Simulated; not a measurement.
# PrBi, PBE: a self-consistent calculation at fixed positions

Program: an electronic-structure code (development build), plane waves with its own PAW datasets. The cell matches entry 9008699 of the Crystallography Open Database, at 1.041 times its volume per atom.

## Input

Lengths are in Å, energies in eV and positions fractional. Keys for the starting density, mixing and convergence are left out.

```yaml
crystal:
  lattice:
    - [0.0, 3.267033, 3.267033]
    - [3.267033, 0.0, 3.267033]
    - [3.267033, 3.267033, 0.0]
  atoms:
    - { symbol: Pr, position: [0.0, 0.0, 0.0] }
    - { symbol: Bi, position: [0.5, 0.5, 0.5] }
kpoints:
  mp_grid: { grid: [5, 5, 5], shift: [0.0, 0.0, 0.0] }
magnetization:
  spin_polarized: false
scf:
  occupations: { method: fermi_dirac }
  lower_state_search: "off"
hamiltonian:
  pseudopotentials: { kind: paw }
  xc: pbe
basis:
  ecutwfc: 420
```

## Result

- Free energy: -19332.3284 eV per cell, -9666.1642 eV per atom (its zero depends on the PAW datasets)
- Energy extrapolated to zero smearing: -19332.0715 eV per cell
- Valence electrons: 28
- k-points at the start of the run: 10
- Spin: not polarised

Electrons near each atom are the smooth valence density's integral over a sphere (radii in Å: Pr 1.40, Bi 1.40). The spheres may overlap, only waves up to 11 Å⁻¹ are summed, and the values aren't ionic charges.

| Atom | Electrons |
|---|---|
| Pr 1 | 10.37 |
| Bi 2 | 13.03 |

Long-wave Fourier components of the smooth valence density, as its integral over the cell times exp(-iG·r), in electrons:

| h k l | d, Å | Re | Im |
|---|---|---|---|
| 0 0 1 | 3.772 | -2.53 | 0.00 |
| 0 1 0 | 3.772 | -2.53 | 0.00 |
| 1 0 0 | 3.772 | -2.53 | 0.00 |
| 1 1 1 | 3.772 | -2.53 | 0.00 |
| 0 1 1 | 3.267 | 14.9 | 0.00 |
| 1 0 1 | 3.267 | 14.9 | 0.00 |
| 1 1 0 | 3.267 | 14.9 | 0.00 |
| 0 1 -1 | 2.310 | 9.12 | 0.00 |
| 1 0 -1 | 2.310 | 9.12 | 0.00 |
| 1 1 2 | 2.310 | 9.12 | 0.00 |
| 1 2 1 | 2.310 | 9.12 | 0.00 |
| 1 -1 0 | 2.310 | 9.12 | 0.00 |
| 2 1 1 | 2.310 | 9.12 | 0.00 |
| 0 1 2 | 1.970 | -1.78 | 0.00 |

This state isn't known to be the ground state.
